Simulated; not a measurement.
# Gd2N2, r2SCAN: a self-consistent calculation at fixed positions

Program: an electronic-structure code (development build), plane waves with its own PAW datasets. The cell is a known structure type with other elements put in, at an estimated volume. It was generated, and needn't be a real material.

## Input

Lengths are in Å, energies in eV and positions fractional. Keys for the starting density, mixing and convergence are left out.

```yaml
crystal:
  lattice:
    - [2.46600974, 2.46600974, 0.0]
    - [-2.46600974, 2.46600974, 0.0]
    - [0.0, 0.0, 4.93201947]
  atoms:
    - { symbol: Gd, position: [0.0, 0.0, 0.0], spin: 7.0 }
    - { symbol: Gd, position: [0.5, 0.5, 0.5], spin: 7.0 }
    - { symbol: "N", position: [0.0, 0.0, 0.5] }
    - { symbol: "N", position: [0.5, 0.5, 0.0] }
kpoints:
  mp_grid: { grid: [5, 5, 4], shift: [0.5, 0.5, 0.5] }
magnetization:
  spin_polarized: true
scf:
  occupations: { method: gaussian, width: 0.0832 }
hamiltonian:
  pseudopotentials: { kind: paw }
  xc: r2scan
basis:
  ecutwfc: 500
```

## Result

- Free energy: -19469.2104 eV per cell, -4867.3026 eV per atom (its zero depends on the PAW datasets)
- Energy extrapolated to zero smearing: -19469.2104 eV per cell
- Valence electrons: 46
- k-points at the start of the run: 12
- Spin: collinear
- Total spin moment of the cell: about 14.0 μB

Electrons near each atom are the smooth valence density's integral over a sphere (radii in Å: Gd 1.40, N 1.02). The spheres may overlap, only waves up to 11 Å⁻¹ are summed, and the values aren't ionic charges. The spin moments are the program's own, from other spheres that don't overlap.

| Atom | Electrons | Spin moment, μB |
|---|---|---|
| Gd 1 | 15.85 | 6.92 |
| Gd 2 | 15.85 | 6.92 |
| N 3 | 4.87 | -0.14 |
| N 4 | 4.87 | -0.14 |

Long-wave Fourier components of the smooth valence density, as its integral over the cell times exp(-iG·r), in electrons:

| h k l | d, Å | Re | Im |
|---|---|---|---|
| 0 1 1 | 2.848 | 13.2 | 0.00 |
| 0 1 -1 | 2.848 | 13.2 | 0.00 |
| 1 0 1 | 2.848 | 13.2 | 0.00 |
| 1 0 -1 | 2.848 | 13.2 | 0.00 |
| 1 1 0 | 2.466 | 23.1 | 0.00 |
| 1 -1 0 | 2.466 | 23.1 | 0.00 |
| 0 0 2 | 2.466 | 23.1 | 0.00 |
| 0 2 0 | 1.744 | 13.1 | 0.00 |
| 2 0 0 | 1.744 | 13.1 | 0.00 |
| 1 1 2 | 1.744 | 13.1 | 0.00 |
| 1 1 -2 | 1.744 | 13.1 | 0.00 |
| 1 -1 2 | 1.744 | 13.1 | 0.00 |
| 1 -1 -2 | 1.744 | 13.1 | 0.00 |
| 1 2 1 | 1.487 | 5.16 | 0.00 |

This state isn't known to be the ground state.
